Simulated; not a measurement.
# O6Tl2, r2SCAN with spin-orbit coupling: a self-consistent calculation at fixed positions

Program: an electronic-structure code (development build), plane waves with its own PAW datasets. The cell is a known structure type with other elements put in, at an estimated volume. It was generated, and needn't be a real material.

## Input

Lengths are in Å, energies in eV and positions fractional. Keys for the starting density, mixing and convergence are left out.

```yaml
crystal:
  lattice:
    - [-2.883871, 2.883871, 3.43644]
    - [2.883871, -2.883871, 3.43644]
    - [2.883871, 2.883871, -3.43644]
  atoms:
    - { symbol: O, position: [0.0, 0.5, 0.5] }
    - { symbol: O, position: [0.5, 0.0, 0.5] }
    - { symbol: Tl, position: [0.25, 0.25, 0.0] }
    - { symbol: Tl, position: [0.75, 0.75, 0.0] }
    - { symbol: O, position: [0.131, 0.369, 0.5] }
    - { symbol: O, position: [0.369, 0.869, 0.238] }
    - { symbol: O, position: [0.869, 0.631, 0.5] }
    - { symbol: O, position: [0.631, 0.131, 0.762] }
kpoints:
  mp_grid: { grid: [4, 4, 5], shift: [0.5, 0.5, 0.5] }
magnetization:
  noncollinear: true
  spin_orbit: true
scf:
  occupations: { method: methfessel_paxton, width: 0.072 }
hamiltonian:
  pseudopotentials: { kind: paw_fr }
  xc: r2scan
basis:
  ecutwfc: 500
```

## Result

- Free energy: -26228.1819 eV per cell, -3278.5227 eV per atom (its zero depends on the PAW datasets)
- Energy extrapolated to zero smearing: -26228.1817 eV per cell
- Valence electrons: 62
- k-points at the start of the run: 26
- Spin: spinor wavefunctions, with every site's spin moment under 0.01 μB

Electrons near each atom are the smooth valence density's integral over a sphere (radii in Å: O 0.95, Tl 1.40). The spheres may overlap, only waves up to 11 Å⁻¹ are summed, and the values aren't ionic charges.

| Atom | Electrons |
|---|---|
| O 1 | 7.68 |
| O 2 | 7.68 |
| Tl 3 | 11.27 |
| Tl 4 | 11.27 |
| O 5 | 6.63 |
| O 6 | 6.63 |
| O 7 | 6.63 |
| O 8 | 6.63 |

Long-wave Fourier components of the smooth valence density, as its integral over the cell times exp(-iG·r), in electrons:

| h k l | d, Å | Re | Im |
|---|---|---|---|
| 0 0 1 | 4.078 | -0.60 | 0.00 |
| 1 -1 0 | 4.078 | -0.59 | 0.00 |
| 1 1 -1 | 3.436 | 11.8 | 0.00 |
| 1 -1 1 | 2.884 | 19.7 | 0.00 |
| 1 -1 -1 | 2.884 | 19.7 | 0.00 |
| 0 2 -1 | 2.628 | -26.6 | 0.00 |
| 1 1 0 | 2.628 | -26.6 | 0.00 |
| 1 1 -2 | 2.628 | -26.5 | 0.00 |
| 2 0 -1 | 2.628 | -26.6 | 0.00 |
| 0 1 1 | 2.415 | 11.0 | 0.00 |
| 0 1 -2 | 2.415 | -11.0 | 0.00 |
| 1 0 1 | 2.415 | -11.0 | 0.00 |
| 1 0 -2 | 2.415 | 11.0 | 0.00 |
| 1 -2 0 | 2.415 | -11.0 | 0.00 |

A later search on this cell and these settings reached a state 39 meV per atom lower, so the state above isn't the ground state.
